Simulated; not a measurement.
# Ga2CsRbS4, PBE with spin-orbit coupling: a self-consistent calculation at fixed positions

Program: an electronic-structure code (development build), plane waves with its own PAW datasets. The cell is a crystal's, with a point defect. It was generated, and needn't be a real material.

## Input

Lengths are in Å, energies in eV and positions fractional. Keys for the starting density, mixing and convergence are left out.

```yaml
crystal:
  lattice:
    - [3.761491, 6.197482, 0.000635]
    - [3.784689, -6.211586, -0.00339]
    - [2.345994, -0.006172, -5.519431]
  atoms:
    - { symbol: Ga, position: [0.987036, 0.997528, 0.745039] }
    - { symbol: Ga, position: [0.022021, 0.995989, 0.180759] }
    - { symbol: Cs, position: [0.349623, 0.676215, 0.709605] }
    - { symbol: Rb, position: [0.593601, 0.32596, 0.246953] }
    - { symbol: S, position: [0.278575, 0.049487, 0.908312] }
    - { symbol: S, position: [0.943152, 0.69335, 0.583804] }
    - { symbol: S, position: [0.709292, 0.928587, 0.123438] }
    - { symbol: S, position: [0.057818, 0.276785, 0.379909] }
kpoints:
  mp_grid: { grid: [3, 3, 3], shift: [0.0, 0.5, 0.5] }
magnetization:
  noncollinear: true
  spin_orbit: true
scf:
  occupations: { method: fermi_dirac }
hamiltonian:
  pseudopotentials: { kind: paw_fr }
  xc: pbe
basis:
  ecutwfc: 420
```

## Result

- Free energy: -20124.0629 eV per cell, -2515.5079 eV per atom (its zero depends on the PAW datasets)
- Energy extrapolated to zero smearing: -20124.0628 eV per cell
- Valence electrons: 68
- k-points at the start of the run: 14
- Spin: spinor wavefunctions, with every site's spin moment under 0.01 μB

Electrons near each atom are the smooth valence density's integral over a sphere (radii in Å: Ga 1.40, Cs 1.40, Rb 1.40, S 1.32). The spheres may overlap, only waves up to 11 Å⁻¹ are summed, and the values aren't ionic charges.

| Atom | Electrons |
|---|---|
| Ga 1 | 11.94 |
| Ga 2 | 12.47 |
| Cs 3 | 6.70 |
| Rb 4 | 7.43 |
| S 5 | 5.51 |
| S 6 | 5.19 |
| S 7 | 5.33 |
| S 8 | 5.22 |

Long-wave Fourier components of the smooth valence density, as its integral over the cell times exp(-iG·r), in electrons:

| h k l | d, Å | Re | Im |
|---|---|---|---|
| 1 -1 0 | 6.205 | 21.8 | -2.45 |
| 0 1 0 | 6.068 | 23.5 | 0.53 |
| 1 0 0 | 6.051 | 20.5 | -2.13 |
| 0 0 1 | 5.519 | 2.67 | -1.35 |
| 0 1 1 | 5.029 | -0.33 | -0.85 |
| 1 0 1 | 5.017 | 5.99 | 2.53 |
| 1 -1 -1 | 4.125 | 7.30 | -0.55 |
| 1 -1 1 | 4.122 | 2.58 | -3.13 |
| 1 1 1 | 3.653 | 4.54 | 0.08 |
| 1 -2 0 | 3.559 | 24.9 | 1.46 |
| 2 -1 0 | 3.549 | 22.2 | 1.38 |
| 0 1 -1 | 3.526 | 20.7 | -1.88 |
| 1 0 -1 | 3.523 | -8.42 | -2.88 |
| 1 1 0 | 3.472 | 20.1 | 0.88 |

This state isn't known to be the ground state.
